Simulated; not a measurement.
# Au2CeIn, a composed functional: a self-consistent calculation at fixed positions

Program: an electronic-structure code (development build), plane waves with its own PAW datasets. The cell is a known structure type with other elements put in, then strained and with its atoms displaced. It was generated, and needn't be a real material.

## Input

Lengths are in Å, energies in eV and positions fractional. Keys for the starting density, mixing and convergence are left out.

```yaml
crystal:
  lattice:
    - [0.013986, 3.554293, 3.505395]
    - [3.55946, 0.026611, 3.49277]
    - [3.589048, 3.571255, -0.002977]
  atoms:
    - { symbol: Au, position: [0.260191, 0.251132, 0.243626] }
    - { symbol: Au, position: [0.752662, 0.735355, 0.755469] }
    - { symbol: Ce, position: [0.47977, 0.508423, 0.50275] }
    - { symbol: In, position: [0.979062, 0.013099, 0.020707] }
kpoints:
  mp_grid: { grid: [3, 3, 3], shift: [0, 0, 0] }
magnetization:
  spin_polarized: false
scf:
  occupations: { method: fermi_dirac }
hamiltonian:
  pseudopotentials: { kind: paw }
  xc:
    exchange: pbe
    correlation: pbe
    exx: { coeff: 0.408, omega: 0.172 }
basis:
  ecutwfc: 420
```

## Result

The hybrid ran on the mesh above. Its free energy and density were then corrected to a 5×5×5 mesh, by adding the change that a PBE run showed between the two meshes.

- Free energy: -38495.5213 eV per cell, -9623.8803 eV per atom (its zero depends on the PAW datasets)
- Valence electrons: 63
- k-points at the start of the run: 14
- Spin: not polarised

Electrons near each atom are the smooth valence density's integral over a sphere (radii in Å: Au 1.40, Ce 1.40, In 1.40). The spheres may overlap, only waves up to 11 Å⁻¹ are summed, and the values aren't ionic charges.

| Atom | Electrons |
|---|---|
| Au 1 | 17.92 |
| Au 2 | 17.92 |
| Ce 3 | 9.16 |
| In 4 | 11.41 |

Long-wave Fourier components of the smooth valence density, as its integral over the cell times exp(-iG·r), in electrons:

| h k l | d, Å | Re | Im |
|---|---|---|---|
| 0 0 1 | 4.105 | 3.72 | -1.11 |
| 1 1 1 | 4.100 | 3.74 | -1.15 |
| 1 0 0 | 4.079 | 2.02 | 0.40 |
| 0 1 0 | 4.060 | 1.28 | -0.47 |
| 0 1 1 | 3.567 | -12.7 | -3.46 |
| 1 0 1 | 3.549 | -12.5 | 1.66 |
| 1 1 0 | 3.501 | -12.4 | 0.79 |
| 1 1 2 | 2.531 | 28.9 | -1.06 |
| 1 0 -1 | 2.504 | 28.4 | 1.19 |
| 1 -1 0 | 2.501 | 28.4 | 0.22 |
| 2 1 1 | 2.496 | 28.4 | 0.14 |
| 1 2 1 | 2.493 | 28.3 | -0.08 |
| 0 1 -1 | 2.489 | 28.4 | 0.96 |
| 0 1 2 | 2.156 | 2.72 | -1.62 |

This state isn't known to be the ground state.
